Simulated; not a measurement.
# NdBi2O4Cl, PBE: a self-consistent calculation at fixed positions

Program: an electronic-structure code (development build), plane waves with its own PAW datasets. The cell is strained, with displaced atoms. It was generated, and needn't be a real material.

## Input

Lengths are in Å, energies in eV and positions fractional. Keys for the starting density, mixing and convergence are left out.

```yaml
crystal:
  lattice:
    - [3.811608, -0.003232, -0.007007]
    - [-0.003232, 3.805371, 0.007202]
    - [-0.016115, 0.016564, 8.758906]
  atoms:
    - { symbol: Nd, position: [0.935893, 0.02518, 0.989275] }
    - { symbol: Bi, position: [0.462745, 0.480514, 0.700726] }
    - { symbol: Bi, position: [0.531605, 0.424179, 0.310885] }
    - { symbol: O, position: [0.455773, 0.019689, 0.851371] }
    - { symbol: O, position: [0.006541, 0.460365, 0.806128] }
    - { symbol: O, position: [0.503715, 0.035985, 0.164408] }
    - { symbol: O, position: [0.101918, 0.564077, 0.158639] }
    - { symbol: Cl, position: [0.024468, 0.050109, 0.506847] }
kpoints:
  mp_grid: { grid: [5, 5, 2], shift: [0.5, 0.5, 0.0] }
magnetization:
  spin_polarized: false
scf:
  occupations: { method: fermi_dirac }
  lower_state_search: "off"
hamiltonian:
  pseudopotentials: { kind: paw }
  xc: pbe
basis:
  ecutwfc: 420
```

## Result

- Free energy: -35474.6775 eV per cell, -4434.3347 eV per atom (its zero depends on the PAW datasets)
- Energy extrapolated to zero smearing: -35474.3760 eV per cell
- Valence electrons: 75
- k-points at the start of the run: 26
- Spin: not polarised

Electrons near each atom are the smooth valence density's integral over a sphere (radii in Å: Nd 1.40, Bi 1.40, O 0.95, Cl 1.28). The spheres may overlap, only waves up to 11 Å⁻¹ are summed, and the values aren't ionic charges.

| Atom | Electrons |
|---|---|
| Nd 1 | 11.70 |
| Bi 2 | 12.95 |
| Bi 3 | 12.91 |
| O 4 | 5.73 |
| O 5 | 5.79 |
| O 6 | 5.74 |
| O 7 | 5.62 |
| Cl 8 | 6.26 |

Long-wave Fourier components of the smooth valence density, as its integral over the cell times exp(-iG·r), in electrons:

| h k l | d, Å | Re | Im |
|---|---|---|---|
| 0 0 1 | 8.759 | 8.50 | 1.67 |
| 0 0 2 | 4.379 | -12.2 | 0.95 |
| 1 0 0 | 3.812 | -7.32 | -2.21 |
| 0 1 0 | 3.805 | -5.10 | -9.33 |
| 1 0 -1 | 3.500 | 5.25 | -1.02 |
| 0 1 1 | 3.495 | 10.5 | 0.37 |
| 1 0 1 | 3.490 | 9.96 | 3.43 |
| 0 1 -1 | 3.485 | 11.1 | 2.89 |
| 0 0 3 | 2.920 | -1.05 | -1.30 |
| 1 0 -2 | 2.880 | 22.1 | 4.61 |
| 0 1 2 | 2.878 | 25.4 | 3.50 |
| 1 0 2 | 2.870 | 15.1 | 2.82 |
| 0 1 -2 | 2.867 | 17.8 | 0.26 |
| 1 -1 0 | 2.695 | 4.10 | -0.37 |

This state isn't known to be the ground state.
